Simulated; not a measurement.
# Si2HoCo2, r2SCAN: a self-consistent calculation at fixed positions

Program: an electronic-structure code (development build), plane waves with its own PAW datasets. The cell is a known structure type with other elements put in, at an estimated volume. It was generated, and needn't be a real material.

## Input

Lengths are in Å, energies in eV and positions fractional. Keys for the starting density, mixing and convergence are left out.

```yaml
crystal:
  lattice:
    - [0.0, 3.883819, 0.0]
    - [3.883819, 0.0, 0.0]
    - [1.941909, 1.941909, -4.859677]
  atoms:
    - { symbol: Si, position: [0.38, 0.38, 0.24] }
    - { symbol: Si, position: [0.62, 0.62, 0.76] }
    - { symbol: Ho, position: [0.0, 0.0, 0.0] }
    - { symbol: Co, position: [0.75, 0.25, 0.5] }
    - { symbol: Co, position: [0.25, 0.75, 0.5] }
kpoints:
  mp_grid: { grid: [5, 5, 4], shift: [0.5, 0.5, 0.0] }
magnetization:
  spin_polarized: false
scf:
  occupations: { method: fermi_dirac, width: 0.0212 }
  lower_state_search: standard
hamiltonian:
  pseudopotentials: { kind: paw }
  xc: r2scan
basis:
  ecutwfc: 500
```

## Result

- Free energy: -22872.3217 eV per cell, -4574.4643 eV per atom (its zero depends on the PAW datasets)
- Energy extrapolated to zero smearing: -22872.3038 eV per cell
- Valence electrons: 63
- k-points at the start of the run: 51 (the crystal's symmetry wasn't imposed)
- Spin: not polarised

Electrons near each atom are the smooth valence density's integral over a sphere (radii in Å: Si 1.40, Ho 1.40, Co 1.39). The spheres may overlap, only waves up to 11 Å⁻¹ are summed, and the values aren't ionic charges.

| Atom | Electrons |
|---|---|
| Si 1 | 3.86 |
| Si 2 | 3.86 |
| Ho 3 | 19.00 |
| Co 4 | 17.08 |
| Co 5 | 17.08 |

Long-wave Fourier components of the smooth valence density, as its integral over the cell times exp(-iG·r), in electrons:

| h k l | d, Å | Re | Im |
|---|---|---|---|
| 0 0 1 | 4.860 | -12.5 | 0.00 |
| 0 1 0 | 3.607 | 12.7 | 0.00 |
| 1 0 0 | 3.607 | 12.7 | 0.00 |
| 0 1 1 | 3.607 | 12.7 | 0.00 |
| 1 0 1 | 3.607 | 12.7 | 0.00 |
| 1 -1 0 | 2.746 | -9.80 | 0.00 |
| 1 1 1 | 2.746 | -9.80 | 0.00 |
| 0 1 -1 | 2.488 | 12.4 | 0.00 |
| 1 0 -1 | 2.488 | 12.4 | 0.00 |
| 0 1 2 | 2.488 | 12.4 | 0.00 |
| 1 0 2 | 2.488 | 12.4 | 0.00 |
| 0 0 2 | 2.430 | 32.6 | 0.00 |
| 1 1 0 | 2.391 | 33.3 | 0.00 |
| 1 -1 1 | 2.391 | 33.3 | 0.00 |

This state isn't known to be the ground state.
